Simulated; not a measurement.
# In2Br2, r2SCAN: a self-consistent calculation at fixed positions

Program: an electronic-structure code (development build), plane waves with its own PAW datasets. The cell matches entry 9008982 of the Crystallography Open Database, at 0.995 times its volume per atom.

## Input

Lengths are in Å, energies in eV and positions fractional. Keys for the starting density, mixing and convergence are left out.

```yaml
crystal:
  lattice:
    - [4.452072, 0.0, 0.0]
    - [2.226036, -6.183988, 0.0]
    - [0.0, 0.0, -4.721592]
  atoms:
    - { symbol: In, position: [0.386, 0.228, 0.75] }
    - { symbol: In, position: [0.614, 0.772, 0.25] }
    - { symbol: Br, position: [0.16, 0.68, 0.75] }
    - { symbol: Br, position: [0.84, 0.32, 0.25] }
kpoints:
  mp_grid: { grid: [4, 3, 4], shift: [0.5, 0.5, 0.5] }
magnetization:
  spin_polarized: false
scf:
  occupations: { method: fermi_dirac, width: 0.0691 }
  lower_state_search: "off"
hamiltonian:
  pseudopotentials: { kind: paw }
  xc: r2scan
basis:
  ecutwfc: 500
```

## Result

- Free energy: -16812.3387 eV per cell, -4203.0847 eV per atom (its zero depends on the PAW datasets)
- Energy extrapolated to zero smearing: -16812.3387 eV per cell
- Valence electrons: 40
- k-points at the start of the run: 12
- Spin: not polarised

Electrons near each atom are the smooth valence density's integral over a sphere (radii in Å: In 1.40, Br 1.40). The spheres may overlap, only waves up to 11 Å⁻¹ are summed, and the values aren't ionic charges.

| Atom | Electrons |
|---|---|
| In 1 | 11.26 |
| In 2 | 11.26 |
| Br 3 | 6.09 |
| Br 4 | 6.09 |

Long-wave Fourier components of the smooth valence density, as its integral over the cell times exp(-iG·r), in electrons:

| h k l | d, Å | Re | Im |
|---|---|---|---|
| 0 1 0 | 6.184 | -1.73 | 0.00 |
| 1 0 0 | 4.189 | -9.53 | 0.00 |
| 1 1 0 | 4.189 | -9.53 | 0.00 |
| 0 1 1 | 3.753 | 10.3 | 0.00 |
| 0 1 -1 | 3.753 | -10.3 | 0.00 |
| 1 0 1 | 3.134 | 15.5 | 0.00 |
| 1 0 -1 | 3.134 | -15.5 | 0.00 |
| 1 1 1 | 3.134 | -15.5 | 0.00 |
| 1 1 -1 | 3.134 | 15.5 | 0.00 |
| 0 2 0 | 3.092 | -18.6 | 0.00 |
| 1 2 0 | 3.025 | 2.36 | 0.00 |
| 1 -1 0 | 3.025 | 2.36 | 0.00 |
| 0 2 1 | 2.587 | 6.90 | 0.00 |
| 0 2 -1 | 2.587 | -6.90 | 0.00 |

This state isn't known to be the ground state.
